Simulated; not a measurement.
# PbAlB2O6, PBE with spin-orbit coupling: a self-consistent calculation at fixed positions

Program: an electronic-structure code (development build), plane waves with its own PAW datasets. The cell is a crystal's, with a point defect. It was generated, and needn't be a real material.

## Input

Lengths are in Å, energies in eV and positions fractional. Keys for the starting density, mixing and convergence are left out.

```yaml
crystal:
  lattice:
    - [4.885109, -0.002495, -0.044311]
    - [-2.444715, 4.25702, 0.060553]
    - [-2.488755, 1.465347, 4.912155]
  atoms:
    - { symbol: Pb, position: [0.0233, 0.035211, 0.97865] }
    - { symbol: Al, position: [0.526956, 0.550632, 0.468969] }
    - { symbol: B, position: [0.262486, 0.750314, 0.758255] }
    - { symbol: B, position: [0.705612, 0.213469, 0.228555] }
    - { symbol: O, position: [0.93529, 0.78616, 0.710082] }
    - { symbol: O, position: [0.254482, 0.441829, 0.724544] }
    - { symbol: O, position: [0.560135, 0.079309, 0.753723] }
    - { symbol: O, position: [0.101248, 0.282991, 0.265028] }
    - { symbol: O, position: [0.77513, 0.537659, 0.243522] }
    - { symbol: O, position: [0.424716, 0.910388, 0.273232] }
kpoints:
  mp_grid: { grid: [5, 5, 4], shift: [0.5, 0.0, 0.5] }
magnetization:
  noncollinear: true
  spin_orbit: true
scf:
  occupations: { method: fermi_dirac }
hamiltonian:
  pseudopotentials: { kind: paw_fr }
  xc: pbe
basis:
  ecutwfc: 420
```

## Result

- Free energy: -16198.6840 eV per cell, -1619.8684 eV per atom (its zero depends on the PAW datasets)
- Energy extrapolated to zero smearing: -16198.6419 eV per cell
- Valence electrons: 59
- k-points at the start of the run: 50
- Spin: spinor wavefunctions, with every site's spin moment under 0.01 μB

Electrons near each atom are the smooth valence density's integral over a sphere (radii in Å: Pb 1.40, Al 1.40, B 1.15, O 0.95). The spheres may overlap, only waves up to 11 Å⁻¹ are summed, and the values aren't ionic charges.

| Atom | Electrons |
|---|---|
| Pb 1 | 12.50 |
| Al 2 | 2.89 |
| B 3 | 3.39 |
| B 4 | 3.72 |
| O 5 | 5.76 |
| O 6 | 5.78 |
| O 7 | 5.75 |
| O 8 | 5.68 |
| O 9 | 5.76 |
| O 10 | 5.92 |

Long-wave Fourier components of the smooth valence density, as its integral over the cell times exp(-iG·r), in electrons:

| h k l | d, Å | Re | Im |
|---|---|---|---|
| 0 0 1 | 4.876 | 6.25 | 0.95 |
| 1 -1 -1 | 4.098 | 7.86 | -3.31 |
| 0 1 0 | 4.066 | 7.83 | -2.14 |
| 1 0 0 | 4.061 | 8.08 | -2.81 |
| 0 1 1 | 3.708 | 4.97 | 0.43 |
| 1 0 -1 | 3.676 | 4.55 | -0.96 |
| 1 -1 0 | 3.627 | 4.11 | 0.82 |
| 1 -1 -2 | 2.804 | 13.1 | 1.15 |
| 1 0 1 | 2.759 | 8.84 | 0.58 |
| 0 1 -1 | 2.749 | 9.71 | -5.24 |
| 1 -2 -1 | 2.454 | -5.57 | 1.92 |
| 1 1 0 | 2.452 | -3.80 | -0.99 |
| 2 -1 -1 | 2.442 | -2.00 | -0.43 |
| 0 0 2 | 2.438 | -17.7 | 0.14 |

This state isn't known to be the ground state.
